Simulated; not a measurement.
# PLiS4Zn, PBE: a self-consistent calculation at fixed positions

Program: an electronic-structure code (development build), plane waves with its own PAW datasets. The cell matches entry 1531663 of the Crystallography Open Database, at 1.033 times its volume per atom.

## Input

Lengths are in Å, energies in eV and positions fractional. Keys for the starting density, mixing and convergence are left out.

```yaml
crystal:
  lattice:
    - [0.0, 5.800107, 0.0]
    - [5.800107, 0.0, 0.0]
    - [2.900054, 2.900054, -4.505242]
  atoms:
    - { symbol: P, position: [0.75, 0.25, 0.5] }
    - { symbol: Li, position: [0.5, 0.5, 0.0] }
    - { symbol: S, position: [0.412, 0.9223, 0.7304] }
    - { symbol: S, position: [0.0777, 0.1424, 0.2696] }
    - { symbol: S, position: [0.8576, 0.3473, 0.7304] }
    - { symbol: S, position: [0.6527, 0.588, 0.2696] }
    - { symbol: Zn, position: [0.0, 0.0, 0.0] }
kpoints:
  mp_grid: { grid: [4, 4, 4], shift: [0.0, 0.0, 0.0] }
magnetization:
  spin_polarized: false
scf:
  occupations: { method: fermi_dirac }
  lower_state_search: "off"
hamiltonian:
  pseudopotentials: { kind: paw }
  xc: pbe
basis:
  ecutwfc: 420
```

## Result

- Free energy: -7892.3412 eV per cell, -1127.4773 eV per atom (its zero depends on the PAW datasets)
- Energy extrapolated to zero smearing: -7892.3412 eV per cell
- Valence electrons: 44
- k-points at the start of the run: 14
- Spin: not polarised

Electrons near each atom are the smooth valence density's integral over a sphere (radii in Å: P 1.39, Li 1.40, S 1.32, Zn 1.40). The spheres may overlap, only waves up to 11 Å⁻¹ are summed, and the values aren't ionic charges.

| Atom | Electrons |
|---|---|
| P 1 | 5.47 |
| Li 2 | 2.84 |
| S 3 | 5.46 |
| S 4 | 5.46 |
| S 5 | 5.46 |
| S 6 | 5.46 |
| Zn 7 | 11.36 |

Long-wave Fourier components of the smooth valence density, as its integral over the cell times exp(-iG·r), in electrons:

| h k l | d, Å | Re | Im |
|---|---|---|---|
| 0 1 0 | 4.877 | 8.21 | -5.83 |
| 0 1 1 | 4.877 | 8.21 | 5.83 |
| 1 0 0 | 4.877 | 8.21 | 5.83 |
| 1 0 1 | 4.877 | 8.21 | -5.83 |
| 0 0 1 | 4.505 | 7.06 | 0.00 |
| 1 -1 0 | 4.101 | 8.50 | 0.00 |
| 1 1 1 | 4.101 | 8.50 | 0.00 |
| 1 1 0 | 3.033 | 12.0 | -10.2 |
| 1 1 2 | 3.033 | 12.0 | 10.2 |
| 1 -1 1 | 3.033 | 12.0 | -10.2 |
| 1 -1 -1 | 3.033 | 12.0 | 10.2 |
| 0 2 1 | 2.900 | 2.54 | 0.00 |
| 2 0 1 | 2.900 | 2.54 | 0.00 |
| 0 1 2 | 2.667 | 5.87 | -0.07 |

This state isn't known to be the ground state.
